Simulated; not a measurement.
# Al4Re2Se8, r2SCAN: a self-consistent calculation at fixed positions

Program: an electronic-structure code (development build), plane waves with its own PAW datasets. The cell is a known structure type with other elements put in, at an estimated volume. It was generated, and needn't be a real material.

## Input

Lengths are in Å, energies in eV and positions fractional. Keys for the starting density, mixing and convergence are left out.

```yaml
crystal:
  lattice:
    - [0.0, 5.29324469, 5.29324469]
    - [5.29324469, 0.0, 5.29324469]
    - [5.29324469, 5.29324469, 0.0]
  atoms:
    - { symbol: Al, position: [0.0, 0.0, 0.0] }
    - { symbol: Al, position: [0.5, 0.0, 0.0] }
    - { symbol: Al, position: [0.0, 0.0, 0.5] }
    - { symbol: Al, position: [0.0, 0.5, 0.0] }
    - { symbol: Re, position: [0.375, 0.375, 0.375] }
    - { symbol: Re, position: [0.625, 0.625, 0.625] }
    - { symbol: Se, position: [0.235, 0.235, 0.235] }
    - { symbol: Se, position: [0.205, 0.765, 0.765] }
    - { symbol: Se, position: [0.235, 0.235, 0.795] }
    - { symbol: Se, position: [0.765, 0.205, 0.765] }
    - { symbol: Se, position: [0.795, 0.235, 0.235] }
    - { symbol: Se, position: [0.765, 0.765, 0.765] }
    - { symbol: Se, position: [0.235, 0.795, 0.235] }
    - { symbol: Se, position: [0.765, 0.765, 0.205] }
kpoints:
  mp_grid: { grid: [3, 3, 3], shift: [0.0, 0.0, 0.0] }
magnetization:
  spin_polarized: false
scf:
  occupations: { method: methfessel_paxton, width: 0.0823 }
  lower_state_search: "off"
hamiltonian:
  pseudopotentials: { kind: paw }
  xc: r2scan
basis:
  ecutwfc: 500
```

## Result

- Free energy: -67750.8353 eV per cell, -4839.3454 eV per atom (its zero depends on the PAW datasets)
- Energy extrapolated to zero smearing: -67750.8339 eV per cell
- Valence electrons: 170
- k-points at the start of the run: 4
- Spin: not polarised

Electrons near each atom are the smooth valence density's integral over a sphere (radii in Å: Al 1.40, Re 1.40, Se 1.40). The spheres may overlap, only waves up to 11 Å⁻¹ are summed, and the values aren't ionic charges.

| Atom | Electrons |
|---|---|
| Al 1 | 2.34 |
| Al 2 | 2.34 |
| Al 3 | 2.34 |
| Al 4 | 2.34 |
| Re 5 | 13.40 |
| Re 6 | 13.40 |
| Se 7 | 15.28 |
| Se 8 | 15.28 |
| Se 9 | 15.28 |
| Se 10 | 15.28 |
| Se 11 | 15.28 |
| Se 12 | 15.28 |
| Se 13 | 15.28 |
| Se 14 | 15.28 |

Long-wave Fourier components of the smooth valence density, as its integral over the cell times exp(-iG·r), in electrons:

| h k l | d, Å | Re | Im |
|---|---|---|---|
| 0 0 1 | 6.112 | 2.01 | 0.00 |
| 0 1 0 | 6.112 | 2.01 | 0.00 |
| 1 0 0 | 6.112 | 2.01 | 0.00 |
| 1 1 1 | 6.112 | -2.01 | 0.00 |
| 1 2 1 | 3.743 | -23.4 | 0.00 |
| 2 1 1 | 3.743 | -23.4 | 0.00 |
| 0 1 -1 | 3.743 | 23.4 | 0.00 |
| 1 0 -1 | 3.743 | 23.4 | 0.00 |
| 1 1 2 | 3.743 | -23.4 | 0.00 |
| 1 -1 0 | 3.743 | 23.4 | 0.00 |
| 0 1 2 | 3.192 | 9.12 | 0.00 |
| 0 2 1 | 3.192 | 9.12 | 0.00 |
| 1 0 2 | 3.192 | 9.12 | 0.00 |
| 1 1 -1 | 3.192 | -9.12 | 0.00 |

This state isn't known to be the ground state.
